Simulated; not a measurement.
# Mn4S8Cs8, PBE: a self-consistent calculation at fixed positions

Program: an electronic-structure code (development build), plane waves with its own PAW datasets. The cell is strained, with displaced atoms. It was generated, and needn't be a real material.

## Input

Lengths are in Å, energies in eV and positions fractional. Keys for the starting density, mixing and convergence are left out.

```yaml
crystal:
  lattice:
    - [-3.860668, -6.515931, 9.354985]
    - [7.457616, -0.058441, -0.145866]
    - [3.614106, 6.63697, 3.107772]
  atoms:
    - { symbol: Mn, position: [0.129759, 0.007008, 0.124429] }
    - { symbol: Mn, position: [0.61921, 0.997187, 0.623189] }
    - { symbol: Mn, position: [0.376258, 0.998956, 0.374526] }
    - { symbol: Mn, position: [0.876596, 0.995152, 0.874087] }
    - { symbol: S, position: [0.04201, 0.272824, 0.848409] }
    - { symbol: S, position: [0.546935, 0.27716, 0.359618] }
    - { symbol: S, position: [0.45664, 0.724932, 0.649002] }
    - { symbol: S, position: [0.951627, 0.731886, 0.144306] }
    - { symbol: S, position: [0.209968, 0.074775, 0.401355] }
    - { symbol: S, position: [0.699495, 0.08261, 0.88627] }
    - { symbol: S, position: [0.300069, 0.916651, 0.108819] }
    - { symbol: S, position: [0.800577, 0.920584, 0.599719] }
    - { symbol: Cs, position: [0.425466, 0.19655, 0.725379] }
    - { symbol: Cs, position: [0.926651, 0.201715, 0.216026] }
    - { symbol: Cs, position: [0.073144, 0.805895, 0.779222] }
    - { symbol: Cs, position: [0.569799, 0.809409, 0.27522] }
    - { symbol: Cs, position: [0.319889, 0.492525, 0.024455] }
    - { symbol: Cs, position: [0.83048, 0.501073, 0.523998] }
    - { symbol: Cs, position: [0.176069, 0.519028, 0.459101] }
    - { symbol: Cs, position: [0.680528, 0.503355, 0.975036] }
kpoints:
  mp_grid: { grid: [2, 3, 3], shift: [0.5, 0.0, 0.5] }
magnetization:
  spin_polarized: false
scf:
  occupations: { method: fermi_dirac }
  lower_state_search: "off"
hamiltonian:
  pseudopotentials: { kind: paw }
  xc: pbe
basis:
  ecutwfc: 420
```

## Result

- Free energy: -68189.9309 eV per cell, -3409.4965 eV per atom (its zero depends on the PAW datasets)
- Energy extrapolated to zero smearing: -68189.5224 eV per cell
- Valence electrons: 180
- k-points at the start of the run: 9
- Spin: not polarised

Electrons near each atom are the smooth valence density's integral over a sphere (radii in Å: Mn 1.40, S 1.32, Cs 1.40). The spheres may overlap, only waves up to 11 Å⁻¹ are summed, and the values aren't ionic charges.

| Atom | Electrons |
|---|---|
| Mn 1 | 14.34 |
| Mn 2 | 14.41 |
| Mn 3 | 14.43 |
| Mn 4 | 14.39 |
| S 5 | 5.31 |
| S 6 | 5.30 |
| S 7 | 5.33 |
| S 8 | 5.32 |
| S 9 | 5.34 |
| S 10 | 5.31 |
| S 11 | 5.34 |
| S 12 | 5.29 |
| Cs 13 | 6.71 |
| Cs 14 | 6.71 |
| Cs 15 | 6.71 |
| Cs 16 | 6.71 |
| Cs 17 | 6.71 |
| Cs 18 | 6.71 |
| Cs 19 | 6.71 |
| Cs 20 | 6.71 |

Long-wave Fourier components of the smooth valence density, as its integral over the cell times exp(-iG·r), in electrons:

| h k l | d, Å | Re | Im |
|---|---|---|---|
| 1 0 0 | 11.192 | -0.37 | -0.82 |
| 0 0 1 | 7.277 | -0.05 | -0.24 |
| 1 0 -1 | 6.634 | 54.6 | -0.34 |
| 0 1 0 | 6.541 | 51.9 | 0.83 |
| 1 -1 -1 | 6.456 | 51.4 | -0.96 |
| 1 -1 0 | 6.355 | -1.20 | -0.98 |
| 0 1 1 | 6.114 | -0.51 | -0.53 |
| 1 0 1 | 5.679 | 0.00 | 0.14 |
| 2 0 0 | 5.596 | 1.27 | 1.28 |
| 2 -1 -1 | 5.185 | 0.47 | -0.71 |
| 1 1 0 | 5.133 | -1.48 | -0.72 |
| 2 -1 0 | 4.873 | 1.26 | 0.10 |
| 2 0 -1 | 4.849 | -1.41 | -2.04 |
| 1 1 1 | 4.689 | 0.06 | -0.05 |

This state isn't known to be the ground state.
